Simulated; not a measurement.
# Cu2Rh4S8, PBEsol: a self-consistent calculation at fixed positions

Program: an electronic-structure code (development build), plane waves with its own PAW datasets. The cell is a slab in vacuum. It was generated, and needn't be a real material.

## Input

Lengths are in Å, energies in eV and positions fractional. Keys for the starting density, mixing and convergence are left out.

```yaml
crystal:
  lattice:
    - [6.86756, 0.0, 0.0]
    - [0.300544, -6.835982, 0.0]
    - [0.0, 0.0, 18.5803045]
  atoms:
    - { symbol: Cu, position: [0.822898, 0.19144, 0.48501921] }
    - { symbol: Cu, position: [0.822376, 0.700247, 0.599305] }
    - { symbol: Rh, position: [0.311519, 0.966278, 0.54893809] }
    - { symbol: Rh, position: [0.565584, 0.663554, 0.4164074] }
    - { symbol: Rh, position: [0.068431, 0.696306, 0.40951105] }
    - { symbol: Rh, position: [0.324321, 0.443066, 0.53543146] }
    - { symbol: S, position: [0.317724, 0.473115, 0.41804024] }
    - { symbol: S, position: [0.548664, 0.182466, 0.55296897] }
    - { symbol: S, position: [0.534097, 0.689142, 0.53450366] }
    - { symbol: S, position: [0.808689, 0.450097, 0.400695] }
    - { symbol: S, position: [0.089158, 0.708455, 0.53666331] }
    - { symbol: S, position: [0.78811, 0.930144, 0.41504892] }
    - { symbol: S, position: [0.313744, 0.929926, 0.4214294] }
    - { symbol: S, position: [0.080323, 0.203107, 0.5507421] }
kpoints:
  mp_grid: { grid: [3, 3, 1], shift: [0.5, 0.5, 0.0] }
magnetization:
  spin_polarized: false
scf:
  occupations: { method: fermi_dirac }
hamiltonian:
  pseudopotentials: { kind: paw }
  xc: pbesol
basis:
  ecutwfc: 420
```

## Result

- Free energy: -45611.6543 eV per cell, -3257.9753 eV per atom (its zero depends on the PAW datasets)
- Energy extrapolated to zero smearing: -45611.4846 eV per cell
- Valence electrons: 154
- k-points at the start of the run: 5
- Spin: not polarised

Electrons near each atom are the smooth valence density's integral over a sphere (radii in Å: Cu 1.40, Rh 1.40, S 1.32). The spheres may overlap, only waves up to 11 Å⁻¹ are summed, and the values aren't ionic charges.

| Atom | Electrons |
|---|---|
| Cu 1 | 18.86 |
| Cu 2 | 18.37 |
| Rh 3 | 16.55 |
| Rh 4 | 16.72 |
| Rh 5 | 16.35 |
| Rh 6 | 16.61 |
| S 7 | 5.67 |
| S 8 | 5.44 |
| S 9 | 5.61 |
| S 10 | 5.37 |
| S 11 | 5.48 |
| S 12 | 5.27 |
| S 13 | 5.26 |
| S 14 | 5.49 |

Long-wave Fourier components of the smooth valence density, as its integral over the cell times exp(-iG·r), in electrons:

| h k l | d, Å | Re | Im |
|---|---|---|---|
| 0 0 1 | 18.580 | -138 | -5.23 |
| 0 0 2 | 9.290 | 95.2 | 6.32 |
| 1 0 0 | 6.861 | 0.86 | 1.75 |
| 0 1 0 | 6.836 | -11.6 | 27.5 |
| 1 0 1 | 6.436 | 0.98 | 0.42 |
| 1 0 -1 | 6.436 | -0.26 | 0.22 |
| 0 1 1 | 6.415 | 13.5 | -14.9 |
| 0 1 -1 | 6.415 | 4.04 | -25.6 |
| 0 0 3 | 6.193 | -42.8 | -1.84 |
| 1 0 2 | 5.519 | -6.47 | -4.65 |
| 1 0 -2 | 5.519 | 0.00 | -5.76 |
| 0 1 2 | 5.506 | -9.48 | -7.10 |
| 0 1 -2 | 5.506 | 6.42 | 10.2 |
| 1 1 0 | 4.953 | 3.14 | 0.77 |

This state isn't known to be the ground state.
